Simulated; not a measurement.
# Ag2AsKO4, BLYP: a self-consistent calculation at fixed positions

Program: an electronic-structure code (development build), plane waves with its own PAW datasets. The cell is strained, with displaced atoms. It was generated, and needn't be a real material.

## Input

Lengths are in Å, energies in eV and positions fractional. Keys for the starting density, mixing and convergence are left out.

```yaml
crystal:
  lattice:
    - [-2.945531, 3.140767, 3.60024]
    - [3.088541, -2.840091, 3.468807]
    - [2.870001, 2.764561, -3.349593]
  atoms:
    - { symbol: Ag, position: [0.253019, 0.744418, 0.499747] }
    - { symbol: Ag, position: [0.761616, 0.256223, 0.511952] }
    - { symbol: As, position: [0.007094, 0.998907, 0.000103] }
    - { symbol: K, position: [0.493033, 0.492471, 0.993528] }
    - { symbol: O, position: [0.02667, 0.69145, 0.995363] }
    - { symbol: O, position: [0.305271, 0.302037, 0.338187] }
    - { symbol: O, position: [0.705805, 0.041173, 0.003232] }
    - { symbol: O, position: [0.970839, 0.967229, 0.664188] }
kpoints:
  mp_grid: { grid: [4, 4, 4], shift: [0.0, 0.0, 0.5] }
magnetization:
  spin_polarized: false
scf:
  occupations: { method: fermi_dirac }
  lower_state_search: "off"
hamiltonian:
  pseudopotentials: { kind: paw }
  xc: blyp
basis:
  ecutwfc: 420
```

## Result

- Free energy: -23897.2021 eV per cell, -2987.1503 eV per atom (its zero depends on the PAW datasets)
- Energy extrapolated to zero smearing: -23897.2012 eV per cell
- Valence electrons: 86
- k-points at the start of the run: 32
- Spin: not polarised

Electrons near each atom are the smooth valence density's integral over a sphere (radii in Å: Ag 1.40, As 1.40, K 1.40, O 0.95). The spheres may overlap, only waves up to 11 Å⁻¹ are summed, and the values aren't ionic charges.

| Atom | Electrons |
|---|---|
| Ag 1 | 17.93 |
| Ag 2 | 17.94 |
| As 3 | 16.74 |
| K 4 | 7.86 |
| O 5 | 5.76 |
| O 6 | 5.69 |
| O 7 | 5.69 |
| O 8 | 5.85 |

Long-wave Fourier components of the smooth valence density, as its integral over the cell times exp(-iG·r), in electrons:

| h k l | d, Å | Re | Im |
|---|---|---|---|
| 1 0 0 | 4.721 | 13.5 | -0.67 |
| 0 1 0 | 4.644 | 11.0 | -0.61 |
| 1 0 -1 | 4.456 | 12.6 | -0.38 |
| 0 1 -1 | 4.339 | 12.0 | -0.03 |
| 1 -1 0 | 4.246 | -7.25 | 0.50 |
| 0 0 1 | 4.129 | -7.28 | 1.45 |
| 1 1 -1 | 3.523 | -13.8 | 0.21 |
| 1 -1 -1 | 2.977 | 30.5 | -0.81 |
| 1 -1 1 | 2.944 | 30.6 | -2.21 |
| 1 1 0 | 2.806 | 37.8 | 11.8 |
| 2 0 -1 | 2.755 | 36.6 | -14.2 |
| 0 2 -1 | 2.670 | 36.2 | -11.8 |
| 1 1 -2 | 2.569 | 35.2 | 12.5 |
| 2 -1 0 | 2.546 | 1.33 | -10.0 |

This state isn't known to be the ground state.
